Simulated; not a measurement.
# Er2Ag4, PBE: a self-consistent calculation at fixed positions

Program: an electronic-structure code (development build), plane waves with its own PAW datasets. The cell matches entry 1509791 of the Crystallography Open Database, at 1.011 times its volume per atom.

## Input

Lengths are in Å, energies in eV and positions fractional. Keys for the starting density, mixing and convergence are left out.

```yaml
crystal:
  lattice:
    - [0.0, 0.0, 9.19118642]
    - [3.68089003, 0.0, 0.0]
    - [0.0, 3.68089003, 0.0]
  atoms:
    - { symbol: Er, position: [0.0, 0.0, 0.0], spin: 3.0 }
    - { symbol: Er, position: [0.5, 0.5, 0.5], spin: 3.0 }
    - { symbol: Ag, position: [0.333, 0.0, 0.0] }
    - { symbol: Ag, position: [0.833, 0.5, 0.5] }
    - { symbol: Ag, position: [0.167, 0.5, 0.5] }
    - { symbol: Ag, position: [0.667, 0.0, 0.0] }
kpoints:
  mp_grid: { grid: [2, 5, 5], shift: [0.0, 0.5, 0.5] }
magnetization:
  spin_polarized: true
scf:
  occupations: { method: fermi_dirac, width: 0.017 }
hamiltonian:
  pseudopotentials: { kind: paw }
  xc: pbe
basis:
  ecutwfc: 420
```

## Result

- Free energy: -54538.2937 eV per cell, -9089.7156 eV per atom (its zero depends on the PAW datasets)
- Energy extrapolated to zero smearing: -54538.2848 eV per cell
- Valence electrons: 120
- k-points at the start of the run: 26 (the crystal's symmetry wasn't imposed)
- Spin: collinear
- Total spin moment of the cell: about 5.1 μB

Electrons near each atom are the smooth valence density's integral over a sphere (radii in Å: Er 1.40, Ag 1.40). The spheres may overlap, only waves up to 11 Å⁻¹ are summed, and the values aren't ionic charges. The spin moments are the program's own, from other spheres that don't overlap.

| Atom | Electrons | Spin moment, μB |
|---|---|---|
| Er 1 | 19.96 | 2.56 |
| Er 2 | 19.96 | 2.56 |
| Ag 3 | 18.11 | -0.01 |
| Ag 4 | 18.11 | -0.01 |
| Ag 5 | 18.11 | -0.01 |
| Ag 6 | 18.11 | -0.01 |

Long-wave Fourier components of the smooth valence density, as its integral over the cell times exp(-iG·r), in electrons:

| h k l | d, Å | Re | Im |
|---|---|---|---|
| 2 0 0 | 4.596 | 3.99 | 0.00 |
| 1 0 1 | 3.417 | 3.77 | 0.00 |
| 1 0 -1 | 3.417 | 3.77 | 0.00 |
| 1 1 0 | 3.417 | 3.77 | 0.00 |
| 1 -1 0 | 3.417 | 3.77 | 0.00 |
| 0 1 1 | 2.603 | 71.0 | 0.00 |
| 0 1 -1 | 2.603 | 71.0 | 0.00 |
| 3 0 1 | 2.355 | 64.6 | 0.00 |
| 3 0 -1 | 2.355 | 64.6 | 0.00 |
| 3 1 0 | 2.355 | 64.6 | 0.00 |
| 3 -1 0 | 2.355 | 64.6 | 0.00 |
| 4 0 0 | 2.298 | 4.07 | 0.00 |
| 2 1 1 | 2.265 | 3.85 | 0.00 |
| 2 1 -1 | 2.265 | 3.85 | 0.00 |

This state isn't known to be the ground state. An open f shell has many self-consistent states, and a run often ends in a higher one.
